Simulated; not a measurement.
# N4Be4Ca2, r2SCAN: a self-consistent calculation at fixed positions

Program: an electronic-structure code (development build), plane waves with its own PAW datasets. The cell is strained, with displaced atoms. It was generated, and needn't be a real material.

## Input

Lengths are in Å, energies in eV and positions fractional. Keys for the starting density, mixing and convergence are left out.

```yaml
crystal:
  lattice:
    - [-2.790925, 2.7403, 3.50851]
    - [2.774693, -2.726657, 3.48436]
    - [2.813887, 2.74962, -3.497481]
  atoms:
    - { symbol: "N", position: [0.352117, 0.859729, 0.203642] }
    - { symbol: "N", position: [0.799219, 0.66389, 0.461911] }
    - { symbol: "N", position: [0.663016, 0.190412, 0.85695] }
    - { symbol: "N", position: [0.195281, 0.308284, 0.482769] }
    - { symbol: Be, position: [0.886398, 0.378256, 0.26933] }
    - { symbol: Be, position: [0.403592, 0.155331, 0.520769] }
    - { symbol: Be, position: [0.076808, 0.570267, 0.676295] }
    - { symbol: Be, position: [0.602478, 0.834773, 0.465681] }
    - { symbol: Ca, position: [0.22452, 0.191104, 0.959437] }
    - { symbol: Ca, position: [0.749706, 0.724533, 0.961515] }
kpoints:
  mp_grid: { grid: [4, 4, 5], shift: [0.0, 0.0, 0.5] }
magnetization:
  spin_polarized: false
scf:
  occupations: { method: gaussian, width: 0.017 }
  lower_state_search: "off"
hamiltonian:
  pseudopotentials: { kind: paw }
  xc: r2scan
basis:
  ecutwfc: 500
```

## Result

- Free energy: -5564.8776 eV per cell, -556.4878 eV per atom (its zero depends on the PAW datasets)
- Energy extrapolated to zero smearing: -5564.8776 eV per cell
- Valence electrons: 48
- k-points at the start of the run: 42
- Spin: not polarised

Electrons near each atom are the smooth valence density's integral over a sphere (radii in Å: N 1.02, Be 1.31, Ca 1.40). The spheres may overlap, only waves up to 11 Å⁻¹ are summed, and the values aren't ionic charges.

| Atom | Electrons |
|---|---|
| N 1 | 5.08 |
| N 2 | 5.20 |
| N 3 | 5.06 |
| N 4 | 5.18 |
| Be 5 | 3.96 |
| Be 6 | 5.03 |
| Be 7 | 3.20 |
| Be 8 | 4.53 |
| Ca 9 | 8.52 |
| Ca 10 | 8.52 |

Long-wave Fourier components of the smooth valence density, as the integral over the cell of the density times exp(-iG·r), in electrons:

| h k l | d, Å | Re | Im |
|---|---|---|---|
| 1 0 -1 | 4.376 | 1.73 | 0.99 |
| 0 1 0 | 4.356 | 1.51 | -0.91 |
| 1 0 0 | 4.327 | -1.01 | 0.59 |
| 0 1 -1 | 4.310 | 0.26 | -0.43 |
| 0 0 1 | 3.933 | 6.52 | 0.93 |
| 1 -1 0 | 3.900 | 9.25 | -3.77 |
| 1 1 -1 | 3.496 | 6.77 | -1.81 |
| 1 -1 -1 | 2.794 | 1.93 | -4.50 |
| 1 -1 1 | 2.745 | 3.11 | 0.50 |
| 1 1 -2 | 2.614 | -13.8 | 3.60 |
| 1 1 0 | 2.612 | -13.8 | -4.62 |
| 2 0 -1 | 2.611 | -12.1 | -0.44 |
| 0 2 -1 | 2.595 | -11.8 | -1.97 |
| 1 0 -2 | 2.355 | 7.69 | 0.89 |

This state isn't known to be the ground state.
